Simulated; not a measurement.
# Rb2O4H6, LDA: a self-consistent calculation at fixed positions

Program: an electronic-structure code (development build), plane waves with its own PAW datasets. The cell is a known structure type with other elements put in, at an estimated volume, with no exact symmetry. It was generated, and needn't be a real material.

## Input

Lengths are in Å, energies in eV and positions fractional. Keys for the starting density, mixing and convergence are left out.

```yaml
crystal:
  lattice:
    - [0.037453, 4.28582389, -0.04427821]
    - [4.15027942, 0.037453, -0.04623872]
    - [2.17548071, 2.23979275, -7.41180795]
  atoms:
    - { symbol: Rb, position: [0.897443, 0.139657, 0.740155] }
    - { symbol: Rb, position: [0.142367, 0.848492, 0.239583] }
    - { symbol: O, position: [0.720989, 0.427799, 0.088114] }
    - { symbol: O, position: [0.434602, 0.70737, 0.598182] }
    - { symbol: O, position: [0.282977, 0.529448, 0.905322] }
    - { symbol: O, position: [0.523158, 0.295817, 0.409019] }
    - { symbol: H, position: [0.613452, 0.377246, 0.233113] }
    - { symbol: H, position: [0.414658, 0.647399, 0.743086] }
    - { symbol: H, position: [0.464302, 0.506324, 0.99468] }
    - { symbol: H, position: [0.455466, 0.972863, 0.497651] }
    - { symbol: H, position: [0.006595, 0.521103, 0.003172] }
    - { symbol: H, position: [0.488661, 0.506946, 0.499976] }
kpoints:
  mp_grid: { grid: [5, 5, 3], shift: [0.5, 0.5, 0.5] }
magnetization:
  spin_polarized: false
scf:
  occupations: { method: gaussian, width: 0.0176 }
  lower_state_search: "off"
hamiltonian:
  pseudopotentials: { kind: paw }
  xc: lda
basis:
  ecutwfc: 420
```

## Result

- Free energy: -8660.3312 eV per cell, -721.6943 eV per atom (its zero depends on the PAW datasets)
- Energy extrapolated to zero smearing: -8660.3312 eV per cell
- Valence electrons: 48
- k-points at the start of the run: 38
- Spin: not polarised

Electrons near each atom are the smooth valence density's integral over a sphere (radii in Å: Rb 1.40, O 0.95, H 0.66). The spheres may overlap, only waves up to 11 Å⁻¹ are summed, and the values aren't ionic charges.

| Atom | Electrons |
|---|---|
| Rb 1 | 7.44 |
| Rb 2 | 7.44 |
| O 3 | 5.82 |
| O 4 | 5.89 |
| O 5 | 5.83 |
| O 6 | 5.74 |
| H 7 | 0.93 |
| H 8 | 0.95 |
| H 9 | 0.69 |
| H 10 | 0.80 |
| H 11 | 0.80 |
| H 12 | 0.71 |

Long-wave Fourier components of the smooth valence density, as its integral over the cell times exp(-iG·r), in electrons:

| h k l | d, Å | Re | Im |
|---|---|---|---|
| 0 0 1 | 7.364 | 0.19 | 0.37 |
| 1 0 1 | 4.137 | 8.05 | 1.70 |
| 1 0 0 | 4.091 | -6.33 | -2.60 |
| 0 1 1 | 4.017 | -6.68 | -0.53 |
| 0 1 0 | 3.971 | -8.04 | -0.84 |
| 0 0 2 | 3.682 | -1.07 | -1.46 |
| 1 0 2 | 3.262 | -4.79 | -0.64 |
| 0 1 2 | 3.204 | -4.57 | -2.23 |
| 1 0 -1 | 3.196 | 5.93 | 0.16 |
| 0 1 -1 | 3.135 | -5.82 | -0.52 |
| 1 1 1 | 3.007 | 1.24 | 0.26 |
| 1 -1 0 | 2.955 | -1.92 | 0.41 |
| 1 1 2 | 2.814 | -18.6 | -1.50 |
| 1 1 0 | 2.755 | 16.9 | 0.26 |

This state isn't known to be the ground state.
